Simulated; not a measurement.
# RhCo3, PBE: a self-consistent calculation at fixed positions

Program: an electronic-structure code (development build), plane waves with its own PAW datasets. The system is an isolated atom, molecule or cluster in a periodic box.

## Input

Lengths are in Å, energies in eV and positions fractional. Keys for the starting density, mixing and convergence are left out.

```yaml
crystal:
  lattice:
    - [11.828833, 0.0, 0.0]
    - [0.0, 11.639035, 0.0]
    - [0.0, 0.0, 12.661996]
  atoms:
    - { symbol: Rh, position: [0.443782838, 0.523860822, 0.488368922], spin: 1 }
    - { symbol: Co, position: [0.386198762, 0.433745286, 0.639213216], spin: 3 }
    - { symbol: Co, position: [0.465582705, 0.392496536, 0.360786784], spin: 3 }
    - { symbol: Co, position: [0.613801238, 0.607503464, 0.506436344], spin: 3 }
kpoints:
  mp_grid: { grid: [1, 1, 1], shift: [0.0, 0.0, 0.0] }
magnetization:
  spin_polarized: true
scf:
  occupations: { method: fermi_dirac }
hamiltonian:
  pseudopotentials: { kind: paw }
  xc: pbe
basis:
  ecutwfc: 420
```

## Result

- Free energy: -21768.1055 eV per cell, -5442.0264 eV per atom (its zero depends on the PAW datasets)
- Energy extrapolated to zero smearing: -21768.0245 eV per cell
- Valence electrons: 68
- k-points at the start of the run: 1
- Spin: collinear
- Total spin moment of the cell: about 9.7 μB

Electrons near each atom are the smooth valence density's integral over a sphere (radii in Å: Rh 1.40, Co 1.39). The spheres may overlap, only waves up to 11 Å⁻¹ are summed, and the values aren't ionic charges. The spin moments are the program's own, from other spheres that don't overlap.

| Atom | Electrons | Spin moment, μB |
|---|---|---|
| Rh 1 | 16.26 | 1.13 |
| Co 2 | 16.02 | 2.25 |
| Co 3 | 16.07 | 2.25 |
| Co 4 | 16.06 | 2.24 |

Long-wave Fourier components of the smooth valence density, as its integral over the cell times exp(-iG·r), in electrons:

| h k l | d, Å | Re | Im |
|---|---|---|---|
| 0 0 1 | 12.662 | -54.5 | -0.55 |
| 1 0 0 | 11.829 | -56.7 | -9.26 |
| 0 1 0 | 11.639 | -57.3 | -4.22 |
| 1 0 1 | 8.644 | 50.0 | 7.33 |
| 1 0 -1 | 8.644 | 40.7 | 0.64 |
| 0 1 1 | 8.569 | 43.1 | -2.74 |
| 0 1 -1 | 8.569 | 49.1 | -0.74 |
| 1 1 0 | 8.296 | 35.6 | 14.5 |
| 1 -1 0 | 8.296 | 60.0 | 4.67 |
| 1 1 1 | 6.939 | -29.5 | -8.10 |
| 1 1 -1 | 6.939 | -28.1 | -1.26 |
| 1 -1 1 | 6.939 | -56.6 | -4.97 |
| 1 -1 -1 | 6.939 | -39.9 | -5.63 |
| 0 0 2 | 6.331 | 25.2 | 0.94 |

This state isn't known to be the ground state.
